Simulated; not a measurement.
# CH4, PBE: a self-consistent calculation at fixed positions

Program: an electronic-structure code (development build), plane waves with its own PAW datasets. The system is an isolated atom, molecule or cluster in a periodic box.

## Input

Lengths are in Å, energies in eV and positions fractional. Keys for the starting density, mixing and convergence are left out.

```yaml
crystal:
  lattice:
    - [12.958567, 0.0, 0.0]
    - [0.0, 13.276353, 0.0]
    - [0.0, 0.0, 13.287146]
  atoms:
    - { symbol: C, position: [0.497683724, 0.493956342, 0.501892893] }
    - { symbol: H, position: [0.450908535, 0.469655448, 0.563113129] }
    - { symbol: H, position: [0.44796463, 0.505597544, 0.436886871] }
    - { symbol: H, position: [0.55203537, 0.437242028, 0.48452149] }
    - { symbol: H, position: [0.533926086, 0.562757972, 0.519676888] }
kpoints:
  mp_grid: { grid: [1, 1, 1], shift: [0.0, 0.0, 0.0] }
magnetization:
  spin_polarized: false
scf:
  occupations: { method: fermi_dirac }
  lower_state_search: "off"
hamiltonian:
  pseudopotentials: { kind: paw }
  xc: pbe
basis:
  ecutwfc: 420
```

## Result

- Free energy: -315.6324 eV per cell, -63.1265 eV per atom (its zero depends on the PAW datasets)
- Energy extrapolated to zero smearing: -315.6324 eV per cell
- Valence electrons: 8
- k-points at the start of the run: 1
- Spin: not polarised

Electrons near each atom are the smooth valence density's integral over a sphere (radii in Å: C 1.06, H 0.66). The spheres may overlap, only waves up to 11 Å⁻¹ are summed, and the values aren't ionic charges.

| Atom | Electrons |
|---|---|
| C 1 | 4.71 |
| H 2 | 0.90 |
| H 3 | 0.87 |
| H 4 | 0.91 |
| H 5 | 0.92 |

Long-wave Fourier components of the smooth valence density, as its integral over the cell times exp(-iG·r), in electrons:

| h k l | d, Å | Re | Im |
|---|---|---|---|
| 0 0 1 | 13.287 | -7.65 | 0.07 |
| 0 1 0 | 13.276 | -7.64 | -0.30 |
| 1 0 0 | 12.959 | -7.63 | -0.15 |
| 0 1 1 | 9.392 | 7.31 | 0.22 |
| 0 1 -1 | 9.392 | 7.29 | 0.34 |
| 1 0 1 | 9.277 | 7.29 | 0.03 |
| 1 0 -1 | 9.277 | 7.29 | 0.18 |
| 1 1 0 | 9.273 | 7.28 | 0.45 |
| 1 -1 0 | 9.273 | 7.29 | -0.10 |
| 1 1 1 | 7.604 | -6.97 | -0.36 |
| 1 1 -1 | 7.604 | -6.97 | -0.41 |
| 1 -1 1 | 7.604 | -6.97 | 0.23 |
| 1 -1 -1 | 7.604 | -6.98 | 0.03 |
| 0 0 2 | 6.644 | 6.68 | -0.13 |

This state isn't known to be the ground state.
